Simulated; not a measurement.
# Ti4Os4, PBE: a self-consistent calculation at fixed positions

Program: an electronic-structure code (development build), plane waves with its own PAW datasets. The cell is disordered. It was generated, and needn't be a real material.

## Input

Lengths are in Å, energies in eV and positions fractional. Keys for the starting density, mixing and convergence are left out.

```yaml
crystal:
  lattice:
    - [4.967367, 0.871283, -1.05636]
    - [-0.784417, 5.05693, -0.179964]
    - [1.409455, -0.398161, 4.44188]
  atoms:
    - { symbol: Ti, position: [0.686282, 0.537425, 0.723334] }
    - { symbol: Ti, position: [0.500429, 0.87546, 0.433312] }
    - { symbol: Ti, position: [0.023857, 0.054502, 0.585219] }
    - { symbol: Ti, position: [0.834939, 0.398608, 0.185848] }
    - { symbol: Os, position: [0.218181, 0.493291, 0.546661] }
    - { symbol: Os, position: [0.238084, 0.630452, 0.063252] }
    - { symbol: Os, position: [0.859988, 0.910581, 0.052668] }
    - { symbol: Os, position: [0.415851, 0.187907, 0.900247] }
kpoints:
  mp_grid: { grid: [4, 4, 4], shift: [0.5, 0.0, 0.0] }
magnetization:
  spin_polarized: false
scf:
  occupations: { method: fermi_dirac }
  lower_state_search: "off"
hamiltonian:
  pseudopotentials: { kind: paw }
  xc: pbe
basis:
  ecutwfc: 420
```

## Result

- Free energy: -55534.2478 eV per cell, -6941.7810 eV per atom (its zero depends on the PAW datasets)
- Energy extrapolated to zero smearing: -55534.1184 eV per cell
- Valence electrons: 112
- k-points at the start of the run: 32
- Spin: not polarised

Electrons near each atom are the smooth valence density's integral over a sphere (radii in Å: Ti 1.40, Os 1.40). The spheres may overlap, only waves up to 11 Å⁻¹ are summed, and the values aren't ionic charges.

| Atom | Electrons |
|---|---|
| Ti 1 | 11.55 |
| Ti 2 | 11.50 |
| Ti 3 | 11.27 |
| Ti 4 | 11.39 |
| Os 5 | 15.28 |
| Os 6 | 15.57 |
| Os 7 | 15.30 |
| Os 8 | 15.10 |

Long-wave Fourier components of the smooth valence density, as its integral over the cell times exp(-iG·r), in electrons:

| h k l | d, Å | Re | Im |
|---|---|---|---|
| 1 0 0 | 5.131 | 1.66 | -6.06 |
| 0 1 0 | 5.047 | -7.14 | 3.89 |
| 0 0 1 | 4.597 | 6.66 | 3.63 |
| 0 1 -1 | 3.721 | -6.40 | 0.89 |
| 1 1 0 | 3.674 | 1.19 | 9.18 |
| 1 0 1 | 3.582 | 4.86 | -0.63 |
| 1 -1 0 | 3.528 | 1.16 | 7.44 |
| 1 0 -1 | 3.285 | -3.64 | 12.3 |
| 0 1 1 | 3.148 | 8.78 | -1.28 |
| 1 -1 1 | 3.072 | 10.0 | 2.58 |
| 1 1 -1 | 2.956 | 2.51 | 18.2 |
| 1 1 1 | 2.791 | 2.03 | 14.1 |
| 1 -1 -1 | 2.587 | -9.83 | -26.5 |
| 2 0 0 | 2.566 | -7.14 | 9.02 |

This state isn't known to be the ground state.
